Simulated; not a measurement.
# PbTl4F9, a composed functional: a self-consistent calculation at fixed positions

Program: an electronic-structure code (development build), plane waves with its own PAW datasets. The cell is a known structure type with other elements put in, at an estimated volume. It was generated, and needn't be a real material.

## Input

Lengths are in Å, energies in eV and positions fractional. Keys for the starting density, mixing and convergence are left out.

```yaml
crystal:
  lattice:
    - [4.173714, 6.51972, 0.0]
    - [4.173714, -6.51972, 0.0]
    - [6.121987, 0.0, -4.786467]
  atoms:
    - { symbol: Pb, position: [0.0, 0.0, 0.0] }
    - { symbol: Tl, position: [0.3079, 0.6921, 0.0] }
    - { symbol: F, position: [0.865, 0.721, 0.512] }
    - { symbol: F, position: [0.279, 0.135, 0.488] }
    - { symbol: Tl, position: [0.6109, 0.1937, 0.3129] }
    - { symbol: Tl, position: [0.8063, 0.3891, 0.6871] }
    - { symbol: F, position: [0.755, 0.245, 0.0] }
    - { symbol: Tl, position: [0.9873, 0.0127, 0.5] }
    - { symbol: F, position: [0.144, 0.298, 0.157] }
    - { symbol: F, position: [0.702, 0.856, 0.843] }
    - { symbol: F, position: [0.446, 0.084, 0.846] }
    - { symbol: F, position: [0.916, 0.554, 0.154] }
    - { symbol: F, position: [0.488, 0.854, 0.644] }
    - { symbol: F, position: [0.146, 0.512, 0.356] }
kpoints:
  mp_grid: { grid: [4, 4, 4], shift: [0.5, 0.5, 0.5] }
magnetization:
  spin_polarized: false
scf:
  occupations: { method: fermi_dirac }
  lower_state_search: "off"
hamiltonian:
  pseudopotentials: { kind: paw }
  xc:
    exchange: { pbe: { weight: 1.0, kappa: 1.118, mu: 0.178 } }
    correlation: { pbe: { weight: 1.0, beta: 0.0503 } }
basis:
  ecutwfc: 420
```

## Result

- Free energy: -64667.8207 eV per cell, -4619.1300 eV per atom (its zero depends on the PAW datasets)
- Energy extrapolated to zero smearing: -64667.7513 eV per cell
- Valence electrons: 129
- k-points at the start of the run: 20
- Spin: not polarised

Electrons near each atom are the smooth valence density's integral over a sphere (radii in Å: Pb 1.40, Tl 1.40, F 0.96). The spheres may overlap, only waves up to 11 Å⁻¹ are summed, and the values aren't ionic charges.

| Atom | Electrons |
|---|---|
| Pb 1 | 11.73 |
| Tl 2 | 11.99 |
| F 3 | 6.78 |
| F 4 | 6.78 |
| Tl 5 | 11.80 |
| Tl 6 | 11.80 |
| F 7 | 6.84 |
| Tl 8 | 12.22 |
| F 9 | 6.83 |
| F 10 | 6.83 |
| F 11 | 6.76 |
| F 12 | 6.76 |
| F 13 | 6.82 |
| F 14 | 6.82 |

Long-wave Fourier components of the smooth valence density, as its integral over the cell times exp(-iG·r), in electrons:

| h k l | d, Å | Re | Im |
|---|---|---|---|
| 0 1 1 | 6.546 | -14.5 | 16.4 |
| 1 0 1 | 6.546 | -14.5 | -16.4 |
| 1 -1 0 | 6.520 | -13.1 | -1.28 |
| 0 0 1 | 4.787 | 2.76 | 0.00 |
| 0 1 0 | 4.783 | 14.8 | -8.66 |
| 1 0 0 | 4.783 | 14.8 | 8.66 |
| 1 1 1 | 3.866 | 31.4 | 0.00 |
| 1 -1 1 | 3.858 | -9.07 | 12.2 |
| 1 -1 -1 | 3.858 | -9.07 | 12.2 |
| 1 1 2 | 3.785 | 1.53 | 0.00 |
| 1 -2 -1 | 3.769 | 4.02 | -7.46 |
| 2 -1 1 | 3.769 | 4.02 | -7.46 |
| 0 1 2 | 3.329 | 20.6 | 22.5 |
| 1 0 2 | 3.329 | 20.6 | -22.5 |

This state isn't known to be the ground state.
